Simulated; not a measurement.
# S8Na4As4, a composed functional: a self-consistent calculation at fixed positions

Program: an electronic-structure code (development build), plane waves with its own PAW datasets. The cell is a known structure type with other elements put in, at an estimated volume, with no exact symmetry. It was generated, and needn't be a real material.

## Input

Lengths are in Å, energies in eV and positions fractional. Keys for the starting density, mixing and convergence are left out.

```yaml
crystal:
  lattice:
    - [4.32710583, -0.16786104, 4.31185556]
    - [-0.02878105, 11.13286375, -0.42905425]
    - [-3.68368213, -0.14779245, 4.1079706]
  atoms:
    - { symbol: S, position: [0.591153, 0.131692, 0.240833] }
    - { symbol: S, position: [0.404491, 0.621016, 0.269014] }
    - { symbol: S, position: [0.408955, 0.876018, 0.772364] }
    - { symbol: S, position: [0.601456, 0.382762, 0.728611] }
    - { symbol: Na, position: [0.514061, 0.120917, 0.732121] }
    - { symbol: Na, position: [0.493086, 0.622509, 0.776545] }
    - { symbol: Na, position: [0.48841, 0.870857, 0.277678] }
    - { symbol: Na, position: [0.504756, 0.37781, 0.225651] }
    - { symbol: S, position: [0.027475, 0.157394, 0.618383] }
    - { symbol: S, position: [0.985862, 0.662104, 0.867537] }
    - { symbol: S, position: [0.976078, 0.84089, 0.349483] }
    - { symbol: S, position: [0.019064, 0.340814, 0.14082] }
    - { symbol: As, position: [0.960114, 0.144991, 0.219946] }
    - { symbol: As, position: [0.046432, 0.637655, 0.281867] }
    - { symbol: As, position: [0.03943, 0.859106, 0.784427] }
    - { symbol: As, position: [0.972071, 0.362797, 0.727235] }
kpoints:
  mp_grid: { grid: [3, 2, 3], shift: [0.0, 0.0, 0.0] }
magnetization:
  spin_polarized: false
scf:
  occupations: { method: gaussian, width: 0.031 }
  lower_state_search: "off"
hamiltonian:
  pseudopotentials: { kind: paw }
  xc: { exchange: { slater: 0.15, rpbe: 0.85 }, correlation: vwn5 }
basis:
  ecutwfc: 420
```

## Result

- Free energy: -32831.2242 eV per cell, -2051.9515 eV per atom (its zero depends on the PAW datasets)
- Energy extrapolated to zero smearing: -32831.2242 eV per cell
- Valence electrons: 144
- k-points at the start of the run: 10
- Spin: not polarised

Electrons near each atom are the smooth valence density's integral over a sphere (radii in Å: S 1.32, Na 1.40, As 1.40). The spheres may overlap, only waves up to 11 Å⁻¹ are summed, and the values aren't ionic charges.

| Atom | Electrons |
|---|---|
| S 1 | 5.40 |
| S 2 | 5.44 |
| S 3 | 5.40 |
| S 4 | 5.37 |
| Na 5 | 8.27 |
| Na 6 | 8.26 |
| Na 7 | 8.26 |
| Na 8 | 8.27 |
| S 9 | 5.40 |
| S 10 | 5.41 |
| S 11 | 5.33 |
| S 12 | 5.43 |
| As 13 | 14.18 |
| As 14 | 14.06 |
| As 15 | 14.03 |
| As 16 | 13.97 |

Long-wave Fourier components of the smooth valence density, as the integral over the cell of the density times exp(-iG·r), in electrons:

| h k l | d, Å | Re | Im |
|---|---|---|---|
| 0 1 0 | 11.109 | -1.25 | 0.12 |
| 1 0 0 | 6.093 | 21.9 | -1.53 |
| 0 2 0 | 5.554 | -16.8 | 0.18 |
| 0 0 1 | 5.505 | 0.73 | -0.76 |
| 1 -1 0 | 5.468 | -16.6 | 1.45 |
| 1 1 0 | 5.225 | 15.7 | 0.24 |
| 0 1 -1 | 5.035 | -1.42 | 0.07 |
| 0 1 1 | 4.835 | -2.90 | 0.72 |
| 1 -2 0 | 4.219 | -16.2 | -0.45 |
| 1 0 1 | 4.191 | 0.32 | -0.05 |
| 1 -1 1 | 4.023 | 15.0 | -0.51 |
| 0 2 -1 | 4.013 | 20.2 | -1.03 |
| 1 2 0 | 3.999 | -15.1 | 0.62 |
| 1 0 -1 | 3.986 | 0.88 | 0.36 |

This state isn't known to be the ground state.
